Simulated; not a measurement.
# V4Er2, r2SCAN: a self-consistent calculation at fixed positions

Program: an electronic-structure code (development build), plane waves with its own PAW datasets. The cell is a known structure type with other elements put in, at an estimated volume. It was generated, and needn't be a real material.

## Input

Lengths are in Å, energies in eV and positions fractional. Keys for the starting density, mixing and convergence are left out.

```yaml
crystal:
  lattice:
    - [-2.14525867, 3.44108518, 3.63034852]
    - [4.29051834, 0.0, 0.0]
    - [2.14525867, 3.44108518, -3.63034852]
  atoms:
    - { symbol: V, position: [0.2165, 0.1659, 0.8847], spin: 2.0 }
    - { symbol: V, position: [0.6153, 0.1659, 0.2835], spin: 2.0 }
    - { symbol: V, position: [0.7835, 0.8341, 0.1153], spin: 2.0 }
    - { symbol: V, position: [0.3847, 0.8341, 0.7165], spin: 2.0 }
    - { symbol: Er, position: [0.7883, 0.5383, 0.7117], spin: 3.0 }
    - { symbol: Er, position: [0.2117, 0.4617, 0.2883], spin: 3.0 }
kpoints:
  mp_grid: { grid: [4, 5, 4], shift: [0.0, 0.5, 0.0] }
magnetization:
  spin_polarized: true
scf:
  occupations: { method: fermi_dirac }
hamiltonian:
  pseudopotentials: { kind: paw }
  xc: r2scan
basis:
  ecutwfc: 500
```

## Result

- Free energy: -35865.0517 eV per cell, -5977.5086 eV per atom (its zero depends on the PAW datasets)
- Energy extrapolated to zero smearing: -35864.9768 eV per cell
- Valence electrons: 96
- k-points at the start of the run: 42 (the crystal's symmetry wasn't imposed)
- Spin: collinear
- Total spin moment of the cell: about 0.0 μB

Electrons near each atom are the smooth valence density's integral over a sphere (radii in Å: V 1.40, Er 1.40). The spheres may overlap, only waves up to 11 Å⁻¹ are summed, and the values aren't ionic charges. The spin moments are the program's own, from other spheres that don't overlap.

| Atom | Electrons | Spin moment, μB |
|---|---|---|
| V 1 | 12.38 | 1.75 |
| V 2 | 12.38 | 1.75 |
| V 3 | 12.38 | -1.75 |
| V 4 | 12.38 | -1.75 |
| Er 5 | 20.05 | 2.97 |
| Er 6 | 20.05 | -2.97 |

Long-wave Fourier components of the smooth valence density, as its integral over the cell times exp(-iG·r), in electrons:

| h k l | d, Å | Re | Im |
|---|---|---|---|
| 0 0 1 | 4.995 | 2.98 | 0.00 |
| 1 0 0 | 4.995 | -2.98 | 0.00 |
| 0 1 0 | 3.694 | -12.4 | 0.00 |
| 1 -1 -1 | 3.694 | -12.4 | 0.00 |
| 1 0 -1 | 3.630 | 9.98 | 0.00 |
| 1 0 1 | 3.441 | -1.59 | 0.00 |
| 0 1 -1 | 2.571 | 19.9 | 0.00 |
| 1 1 0 | 2.571 | -19.9 | 0.00 |
| 1 -1 -2 | 2.571 | 19.9 | 0.00 |
| 2 -1 -1 | 2.571 | -19.9 | 0.00 |
| 1 1 1 | 2.518 | 36.2 | 0.00 |
| 1 -1 1 | 2.518 | 36.2 | 0.00 |
| 0 1 2 | 2.518 | 36.2 | 0.00 |
| 2 -1 0 | 2.518 | 36.2 | 0.00 |

This state isn't known to be the ground state. An open f shell has many self-consistent states, and a run often ends in a higher one.
